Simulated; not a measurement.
# H2O2OsCo2, a composed functional: a self-consistent calculation at fixed positions

Program: an electronic-structure code (development build), plane waves with its own PAW datasets. The cell is a known structure type with other elements put in, at an estimated volume. It was generated, and needn't be a real material.

## Input

Lengths are in Å, energies in eV and positions fractional. Keys for the starting density, mixing and convergence are left out.

```yaml
crystal:
  lattice:
    - [2.807612, 0.0, 0.0]
    - [-1.403801, 2.431462, 0.0]
    - [0.0, 0.0, 29.523656]
  atoms:
    - { symbol: H, position: [0.66667, 0.33333, 0.38552] }
    - { symbol: O, position: [0.66667, 0.33333, 0.41882] }
    - { symbol: Os, position: [0.0, 0.0, 0.45953] }
    - { symbol: O, position: [0.33333, 0.66667, 0.49966] }
    - { symbol: H, position: [0.33333, 0.66667, 0.53303] }
    - { symbol: Co, position: [0.0, 0.0, 0.61502] }
    - { symbol: Co, position: [0.66667, 0.33333, 0.61502] }
kpoints:
  mp_grid: { grid: [7, 7, 1], shift: [0.0, 0.0, 0.0] }
magnetization:
  spin_polarized: false
scf:
  occupations: { method: gaussian, width: 0.0126 }
  lower_state_search: "off"
hamiltonian:
  pseudopotentials: { kind: paw }
  xc: { exchange: { rpw86: 0.25, pbe: 0.75 }, correlation: vwn5 }
basis:
  ecutwfc: 420
```

## Result

- Free energy: -22983.6752 eV per cell, -3283.3822 eV per atom (its zero depends on the PAW datasets)
- Energy extrapolated to zero smearing: -22983.6747 eV per cell
- Valence electrons: 64
- k-points at the start of the run: 8
- Spin: not polarised

Electrons near each atom are the smooth valence density's integral over a sphere (radii in Å: H 0.66, O 0.95, Os 1.40, Co 1.39). The spheres may overlap, only waves up to 11 Å⁻¹ are summed, and the values aren't ionic charges.

| Atom | Electrons |
|---|---|
| H 1 | 1.01 |
| O 2 | 6.04 |
| Os 3 | 15.74 |
| O 4 | 6.06 |
| H 5 | 1.01 |
| Co 6 | 24.19 |
| Co 7 | 24.19 |

Long-wave Fourier components of the smooth valence density, as its integral over the cell times exp(-iG·r), in electrons:

| h k l | d, Å | Re | Im |
|---|---|---|---|
| 0 0 1 | 29.524 | -53.7 | 15.0 |
| 0 0 2 | 14.762 | 27.8 | -20.0 |
| 0 0 3 | 9.841 | 1.35 | 10.7 |
| 0 0 4 | 7.381 | -20.7 | 8.97 |
| 0 0 5 | 5.905 | 23.1 | -29.2 |
| 0 0 6 | 4.921 | -10.5 | 39.8 |
| 0 0 7 | 4.218 | -8.03 | -35.3 |
| 0 0 8 | 3.691 | 21.8 | 18.2 |
| 0 0 9 | 3.280 | -23.7 | 3.21 |
| 0 0 10 | 2.952 | 13.5 | -19.2 |
| 0 0 11 | 2.684 | 2.83 | 23.3 |
| 0 0 12 | 2.460 | -16.7 | -15.2 |
| 0 1 0 | 2.432 | 8.54 | -9.73 |
| 1 -1 0 | 2.432 | 8.54 | -9.73 |

This state isn't known to be the ground state.
